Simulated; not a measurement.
# Tb4Se4, r2SCAN +U: a self-consistent calculation at fixed positions

Program: an electronic-structure code (development build), plane waves with its own PAW datasets. The cell is disordered. It was generated, and needn't be a real material.

## Input

Lengths are in Å, energies in eV and positions fractional. Keys for the starting density, mixing and convergence are left out.

```yaml
crystal:
  lattice:
    - [6.242163, 0.258292, -0.26205]
    - [-0.301206, 6.150428, 0.227108]
    - [-1.031185, -0.741664, 5.104632]
  atoms:
    - { symbol: Tb, position: [0.868217, 0.477575, 0.725402] }
    - { symbol: Tb, position: [0.030939, 0.978352, 0.678158] }
    - { symbol: Tb, position: [0.692626, 0.862758, 0.089497] }
    - { symbol: Tb, position: [0.527035, 0.362269, 0.141114] }
    - { symbol: Se, position: [0.000577, 0.234245, 0.228375] }
    - { symbol: Se, position: [0.299497, 0.976547, 0.27433] }
    - { symbol: Se, position: [0.159243, 0.60075, 0.241843] }
    - { symbol: Se, position: [0.315284, 0.619042, 0.735413] }
kpoints:
  mp_grid: { grid: [3, 3, 4], shift: [0.5, 0.5, 0.5] }
magnetization:
  spin_polarized: false
scf:
  occupations: { method: fermi_dirac, width: 0.1477 }
hamiltonian:
  pseudopotentials: { kind: paw }
  xc: r2scan
  hubbard:
    projectors: all-electron-ortho-atomic
    sites: [{ species: Tb, l: f, u_eff: 2.15 }]
total_charge: -1
basis:
  ecutwfc: 500
```

## Result

- Free energy: -61705.7508 eV per cell, -7713.2188 eV per atom (its zero depends on the PAW datasets)
- Energy extrapolated to zero smearing: -61705.2500 eV per cell
- Valence electrons: 141
- k-points at the start of the run: 18
- Spin: not polarised

Electrons near each atom are the smooth valence density's integral over a sphere (radii in Å: Tb 1.40, Se 1.40). The spheres may overlap, only waves up to 11 Å⁻¹ are summed, and the values aren't ionic charges.

| Atom | Electrons |
|---|---|
| Tb 1 | 16.96 |
| Tb 2 | 16.93 |
| Tb 3 | 16.95 |
| Tb 4 | 16.95 |
| Se 5 | 15.39 |
| Se 6 | 15.31 |
| Se 7 | 15.35 |
| Se 8 | 15.30 |

Eigenvalues of the Hubbard occupation matrices (for one spin):

- Tb 1 4f: 0.05 0.07 0.09 1.00 1.00 1.00 1.00
- Tb 2 4f: 0.05 0.07 0.10 1.00 1.00 1.00 1.00
- Tb 3 4f: 0.05 0.06 0.10 1.00 1.00 1.00 1.00
- Tb 4 4f: 0.04 0.06 0.12 1.00 1.00 1.00 1.00

Long-wave Fourier components of the smooth valence density, as its integral over the cell times exp(-iG·r), in electrons:

| h k l | d, Å | Re | Im |
|---|---|---|---|
| 0 1 0 | 6.130 | -6.47 | 6.13 |
| 1 0 0 | 6.064 | 17.1 | -11.9 |
| 0 0 1 | 5.078 | 13.0 | -18.2 |
| 1 0 -1 | 4.467 | -7.69 | -0.10 |
| 1 -1 0 | 4.385 | -4.21 | 4.74 |
| 1 1 0 | 4.241 | 15.4 | -6.15 |
| 0 1 -1 | 4.119 | 10.8 | 11.2 |
| 0 1 1 | 3.731 | -17.2 | -12.1 |
| 1 1 -1 | 3.725 | -12.9 | -2.88 |
| 1 -1 -1 | 3.505 | 2.90 | 4.08 |
| 1 0 1 | 3.495 | -25.0 | 26.3 |
| 1 -1 1 | 3.159 | 9.13 | 11.2 |
| 0 2 0 | 3.065 | 22.8 | 8.86 |
| 2 0 0 | 3.032 | 1.97 | 0.16 |

This state isn't known to be the ground state.
